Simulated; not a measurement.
# Mn2Ge2O6, PBE: a self-consistent calculation at fixed positions

Program: an electronic-structure code (development build), plane waves with its own PAW datasets. The cell is a known structure type with other elements put in, at an estimated volume. It was generated, and needn't be a real material.

## Input

Lengths are in Å, energies in eV and positions fractional. Keys for the starting density, mixing and convergence are left out.

```yaml
crystal:
  lattice:
    - [2.391666, -1.634547, -4.226336]
    - [0.0, 2.896864, -4.226336]
    - [3.09692, 1.634547, 4.226336]
  atoms:
    - { symbol: Mn, position: [0.3617, 0.3617, 0.0851], spin: 4.5 }
    - { symbol: Mn, position: [0.6383, 0.6383, 0.9149], spin: -4.5 }
    - { symbol: Ge, position: [0.1512, 0.1512, 0.4536] }
    - { symbol: Ge, position: [0.8488, 0.8488, 0.5464] }
    - { symbol: O, position: [0.557, 0.96, 0.744] }
    - { symbol: O, position: [0.227, 0.557, 0.744] }
    - { symbol: O, position: [0.96, 0.227, 0.744] }
    - { symbol: O, position: [0.443, 0.04, 0.256] }
    - { symbol: O, position: [0.773, 0.443, 0.256] }
    - { symbol: O, position: [0.04, 0.773, 0.256] }
kpoints:
  mp_grid: { grid: [4, 4, 4], shift: [0.0, 0.0, 0.5] }
magnetization:
  spin_polarized: true
scf:
  occupations: { method: fermi_dirac }
hamiltonian:
  pseudopotentials: { kind: paw }
  xc: pbe
basis:
  ecutwfc: 420
```

## Result

- Free energy: -19792.0171 eV per cell, -1979.2017 eV per atom (its zero depends on the PAW datasets)
- Energy extrapolated to zero smearing: -19792.0057 eV per cell
- Valence electrons: 94
- k-points at the start of the run: 32 (the crystal's symmetry wasn't imposed)
- Spin: collinear
- Total spin moment of the cell: about 0.0 μB

Electrons near each atom are the smooth valence density's integral over a sphere (radii in Å: Mn 1.40, Ge 1.40, O 0.95). The spheres may overlap, only waves up to 11 Å⁻¹ are summed, and the values aren't ionic charges. The spin moments are the program's own, from other spheres that don't overlap.

| Atom | Electrons | Spin moment, μB |
|---|---|---|
| Mn 1 | 14.47 | 3.87 |
| Mn 2 | 14.47 | -3.87 |
| Ge 3 | 13.66 | -0.01 |
| Ge 4 | 13.66 | 0.01 |
| O 5 | 5.73 | -0.01 |
| O 6 | 5.73 | -0.01 |
| O 7 | 5.73 | -0.01 |
| O 8 | 5.73 | 0.01 |
| O 9 | 5.73 | 0.01 |
| O 10 | 5.73 | 0.01 |

Long-wave Fourier components of the smooth valence density, as its integral over the cell times exp(-iG·r), in electrons:

| h k l | d, Å | Re | Im |
|---|---|---|---|
| 0 0 1 | 4.623 | -1.66 | 0.00 |
| 0 1 0 | 4.226 | -0.90 | 0.00 |
| 1 0 0 | 4.226 | -0.90 | 0.00 |
| 1 1 -1 | 4.226 | -0.90 | 0.00 |
| 1 0 -1 | 3.738 | -14.6 | 0.00 |
| 0 1 -1 | 3.738 | -14.6 | 0.00 |
| 1 1 0 | 3.738 | -14.6 | 0.00 |
| 0 1 1 | 2.732 | -29.4 | 0.00 |
| 1 0 1 | 2.732 | -29.4 | 0.00 |
| 1 1 -2 | 2.732 | -29.4 | 0.00 |
| 1 -1 0 | 2.562 | 24.8 | 0.00 |
| 1 2 -1 | 2.562 | 24.8 | 0.00 |
| 2 1 -1 | 2.562 | 24.8 | 0.00 |
| 1 0 -2 | 2.352 | 5.86 | 0.00 |

This state isn't known to be the ground state.
